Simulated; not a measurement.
# K2Cu2Na8Ho4, a composed functional: a self-consistent calculation at fixed positions

Program: an electronic-structure code (development build), plane waves with its own PAW datasets. The cell is a known structure type with other elements put in, at an estimated volume. It was generated, and needn't be a real material.

## Input

Lengths are in Å, energies in eV and positions fractional. Keys for the starting density, mixing and convergence are left out.

```yaml
crystal:
  lattice:
    - [4.00021614, 0.0, 0.0]
    - [2.00010807, -6.7721662, 0.0]
    - [0.0, 0.0, -13.86503703]
  atoms:
    - { symbol: K, position: [0.10995, 0.7801, 0.75] }
    - { symbol: K, position: [0.89005, 0.2199, 0.25] }
    - { symbol: Cu, position: [0.8373, 0.3254, 0.75] }
    - { symbol: Cu, position: [0.1627, 0.6746, 0.25] }
    - { symbol: Na, position: [0.26409, 0.47182, 0.38983] }
    - { symbol: Na, position: [0.73591, 0.52818, 0.88983] }
    - { symbol: Na, position: [0.73591, 0.52818, 0.61017] }
    - { symbol: Na, position: [0.26409, 0.47182, 0.11017] }
    - { symbol: Ho, position: [0.3659, 0.2682, 0.93681] }
    - { symbol: Ho, position: [0.6341, 0.7318, 0.43681] }
    - { symbol: Ho, position: [0.6341, 0.7318, 0.06319] }
    - { symbol: Ho, position: [0.3659, 0.2682, 0.56319] }
    - { symbol: Na, position: [0.43255, 0.1349, 0.75] }
    - { symbol: Na, position: [0.56745, 0.8651, 0.25] }
    - { symbol: Na, position: [0.0, 0.0, 0.0] }
    - { symbol: Na, position: [0.0, 0.0, 0.5] }
kpoints:
  mp_grid: { grid: [5, 3, 2], shift: [0.0, 0.0, 0.5] }
magnetization:
  spin_polarized: false
scf:
  occupations: { method: fermi_dirac }
  lower_state_search: "off"
hamiltonian:
  pseudopotentials: { kind: paw }
  xc: { exchange: { pbe: 0.8, b88: 0.2 }, correlation: pbe }
basis:
  ecutwfc: 420
```

## Result

- Free energy: -73503.1087 eV per cell, -4593.9443 eV per atom (its zero depends on the PAW datasets)
- Energy extrapolated to zero smearing: -73501.5579 eV per cell
- Valence electrons: 212
- k-points at the start of the run: 8
- Spin: not polarised

Electrons near each atom are the smooth valence density's integral over a sphere (radii in Å: K 1.40, Cu 1.40, Na 1.40, Ho 1.40). The spheres may overlap, only waves up to 11 Å⁻¹ are summed, and the values aren't ionic charges.

| Atom | Electrons |
|---|---|
| K 1 | 7.89 |
| K 2 | 7.89 |
| Cu 3 | 18.50 |
| Cu 4 | 18.50 |
| Na 5 | 8.64 |
| Na 6 | 8.64 |
| Na 7 | 8.64 |
| Na 8 | 8.64 |
| Ho 9 | 19.07 |
| Ho 10 | 19.07 |
| Ho 11 | 19.07 |
| Ho 12 | 19.07 |
| Na 13 | 8.66 |
| Na 14 | 8.66 |
| Na 15 | 8.51 |
| Na 16 | 8.51 |

Long-wave Fourier components of the smooth valence density, as its integral over the cell times exp(-iG·r), in electrons:

| h k l | d, Å | Re | Im |
|---|---|---|---|
| 0 0 2 | 6.933 | 7.82 | 0.00 |
| 0 1 0 | 6.772 | -27.3 | 0.00 |
| 0 1 1 | 6.085 | 53.8 | 0.00 |
| 0 1 -1 | 6.085 | -53.8 | 0.00 |
| 0 1 2 | 4.844 | 7.05 | 0.00 |
| 0 1 -2 | 4.844 | 7.05 | 0.00 |
| 1 0 0 | 3.836 | -16.5 | 0.00 |
| 1 1 0 | 3.836 | -16.5 | 0.00 |
| 0 1 3 | 3.817 | 25.4 | 0.00 |
| 0 1 -3 | 3.817 | -25.4 | 0.00 |
| 1 0 1 | 3.697 | -14.0 | 0.00 |
| 1 0 -1 | 3.697 | 14.0 | 0.00 |
| 1 1 1 | 3.697 | 14.0 | 0.00 |
| 1 1 -1 | 3.697 | -14.0 | 0.00 |

This state isn't known to be the ground state.
